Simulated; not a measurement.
# F12K2Co2, a composed functional: a self-consistent calculation at fixed positions

Program: an electronic-structure code (development build), plane waves with its own PAW datasets. The cell is a known structure type with other elements put in, at an estimated volume. It was generated, and needn't be a real material.

## Input

Lengths are in Å, energies in eV and positions fractional. Keys for the starting density, mixing and convergence are left out.

```yaml
crystal:
  lattice:
    - [5.047367, 0.0, 0.0]
    - [0.0, 5.047367, 0.0]
    - [0.0, 0.0, 9.792671]
  atoms:
    - { symbol: F, position: [0.28, 0.13, 0.11] }
    - { symbol: F, position: [0.13, 0.72, 0.89] }
    - { symbol: F, position: [0.72, 0.87, 0.11] }
    - { symbol: F, position: [0.87, 0.28, 0.89] }
    - { symbol: F, position: [0.72, 0.13, 0.61] }
    - { symbol: F, position: [0.87, 0.72, 0.39] }
    - { symbol: F, position: [0.28, 0.87, 0.61] }
    - { symbol: F, position: [0.13, 0.28, 0.39] }
    - { symbol: F, position: [0.29, 0.71, 0.25] }
    - { symbol: F, position: [0.71, 0.71, 0.75] }
    - { symbol: F, position: [0.71, 0.29, 0.25] }
    - { symbol: F, position: [0.29, 0.29, 0.75] }
    - { symbol: K, position: [0.5, 0.5, 0.0] }
    - { symbol: K, position: [0.5, 0.5, 0.5] }
    - { symbol: Co, position: [0.0, 0.0, 0.25], spin: 3.0 }
    - { symbol: Co, position: [0.0, 0.0, 0.75], spin: 3.0 }
kpoints:
  mp_grid: { grid: [4, 4, 2], shift: [0.5, 0.5, 0.5] }
magnetization:
  spin_polarized: true
scf:
  occupations: { method: methfessel_paxton, width: 0.0157 }
hamiltonian:
  pseudopotentials: { kind: paw }
  xc: { exchange: pbe, correlation: pbe }
basis:
  ecutwfc: 420
```

## Result

- Free energy: -23017.3205 eV per cell, -1438.5825 eV per atom (its zero depends on the PAW datasets)
- Energy extrapolated to zero smearing: -23017.3201 eV per cell
- Valence electrons: 136
- k-points at the start of the run: 3
- Spin: collinear
- Total spin moment of the cell: about 12.0 μB

Electrons near each atom are the smooth valence density's integral over a sphere (radii in Å: F 0.96, K 1.40, Co 1.39). The spheres may overlap, only waves up to 11 Å⁻¹ are summed, and the values aren't ionic charges. The spin moments are the program's own, from other spheres that don't overlap.

| Atom | Electrons | Spin moment, μB |
|---|---|---|
| F 1 | 6.53 | 0.43 |
| F 2 | 6.53 | 0.43 |
| F 3 | 6.53 | 0.43 |
| F 4 | 6.53 | 0.43 |
| F 5 | 6.53 | 0.43 |
| F 6 | 6.53 | 0.43 |
| F 7 | 6.53 | 0.43 |
| F 8 | 6.53 | 0.43 |
| F 9 | 6.51 | 0.47 |
| F 10 | 6.51 | 0.47 |
| F 11 | 6.51 | 0.47 |
| F 12 | 6.51 | 0.47 |
| K 13 | 7.91 | 0.01 |
| K 14 | 7.91 | 0.01 |
| Co 15 | 16.01 | 3.12 |
| Co 16 | 16.01 | 3.12 |

Long-wave Fourier components of the smooth valence density, as its integral over the cell times exp(-iG·r), in electrons:

| h k l | d, Å | Re | Im |
|---|---|---|---|
| 0 1 0 | 5.047 | 21.5 | 0.00 |
| 1 0 0 | 5.047 | 21.5 | 0.00 |
| 0 0 2 | 4.896 | -31.1 | 0.00 |
| 1 1 0 | 3.569 | 33.3 | 0.00 |
| 1 -1 0 | 3.569 | 33.3 | 0.00 |
| 0 1 2 | 3.514 | -29.6 | -20.0 |
| 0 1 -2 | 3.514 | -29.6 | 20.0 |
| 1 0 2 | 3.514 | -29.6 | 20.0 |
| 1 0 -2 | 3.514 | -29.6 | -20.0 |
| 1 1 1 | 3.353 | 0.00 | -0.48 |
| 1 1 -1 | 3.353 | 0.00 | 0.48 |
| 1 -1 1 | 3.353 | 0.00 | 0.48 |
| 1 -1 -1 | 3.353 | 0.00 | -0.48 |
| 1 1 2 | 2.884 | -16.4 | 0.00 |

This state isn't known to be the ground state.
